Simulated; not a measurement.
# Cs2Cl6Re, r2SCAN: a self-consistent calculation at fixed positions

Program: an electronic-structure code (development build), plane waves with its own PAW datasets. The cell is strained, with displaced atoms. It was generated, and needn't be a real material.

## Input

Lengths are in Å, energies in eV and positions fractional. Keys for the starting density, mixing and convergence are left out.

```yaml
crystal:
  lattice:
    - [-0.035976, 5.015334, 4.971827]
    - [5.27817, -0.196099, 5.13195]
    - [5.074661, 4.971948, 0.00741]
  atoms:
    - { symbol: Cs, position: [0.25882, 0.250182, 0.241571] }
    - { symbol: Cs, position: [0.752693, 0.746498, 0.751191] }
    - { symbol: Cl, position: [0.778256, 0.223352, 0.231263] }
    - { symbol: Cl, position: [0.231263, 0.768034, 0.228113] }
    - { symbol: Cl, position: [0.233298, 0.761825, 0.784138] }
    - { symbol: Cl, position: [0.766507, 0.224301, 0.777412] }
    - { symbol: Cl, position: [0.2364, 0.234502, 0.766873] }
    - { symbol: Cl, position: [0.766035, 0.772499, 0.237981] }
    - { symbol: Re, position: [0.995289, 0.003261, 0.989733] }
kpoints:
  mp_grid: { grid: [3, 3, 3], shift: [0.5, 0.5, 0.5] }
magnetization:
  spin_polarized: false
scf:
  occupations: { method: fermi_dirac, width: 0.0254 }
  lower_state_search: "off"
hamiltonian:
  pseudopotentials: { kind: paw }
  xc: r2scan
basis:
  ecutwfc: 500
```

## Result

- Free energy: -28766.9511 eV per cell, -3196.3279 eV per atom (its zero depends on the PAW datasets)
- Energy extrapolated to zero smearing: -28766.9270 eV per cell
- Valence electrons: 75
- k-points at the start of the run: 14
- Spin: not polarised

Electrons near each atom are the smooth valence density's integral over a sphere (radii in Å: Cs 1.40, Cl 1.28, Re 1.40). The spheres may overlap, only waves up to 11 Å⁻¹ are summed, and the values aren't ionic charges.

| Atom | Electrons |
|---|---|
| Cs 1 | 6.68 |
| Cs 2 | 6.68 |
| Cl 3 | 6.26 |
| Cl 4 | 6.25 |
| Cl 5 | 6.28 |
| Cl 6 | 6.32 |
| Cl 7 | 6.25 |
| Cl 8 | 6.28 |
| Re 9 | 13.68 |

Long-wave Fourier components of the smooth valence density, as the integral over the cell of the density times exp(-iG·r), in electrons:

| h k l | d, Å | Re | Im |
|---|---|---|---|
| 0 1 0 | 6.115 | 16.9 | -0.15 |
| 1 0 0 | 5.864 | 16.2 | 0.26 |
| 1 1 1 | 5.812 | 17.0 | 0.70 |
| 0 0 1 | 5.804 | 17.5 | 0.59 |
| 0 1 1 | 5.188 | 11.5 | -0.19 |
| 1 0 1 | 5.086 | 11.4 | 0.20 |
| 1 1 0 | 5.045 | 11.3 | 1.19 |
| 1 -1 0 | 3.718 | 9.84 | 1.10 |
| 1 2 1 | 3.675 | 9.70 | 1.42 |
| 0 1 -1 | 3.635 | 9.52 | -0.39 |
| 1 0 -1 | 3.561 | 9.31 | -0.76 |
| 1 1 2 | 3.551 | 9.46 | 1.70 |
| 2 1 1 | 3.531 | 9.10 | 0.32 |
| 0 2 1 | 3.193 | 7.58 | 0.04 |

This state isn't known to be the ground state.
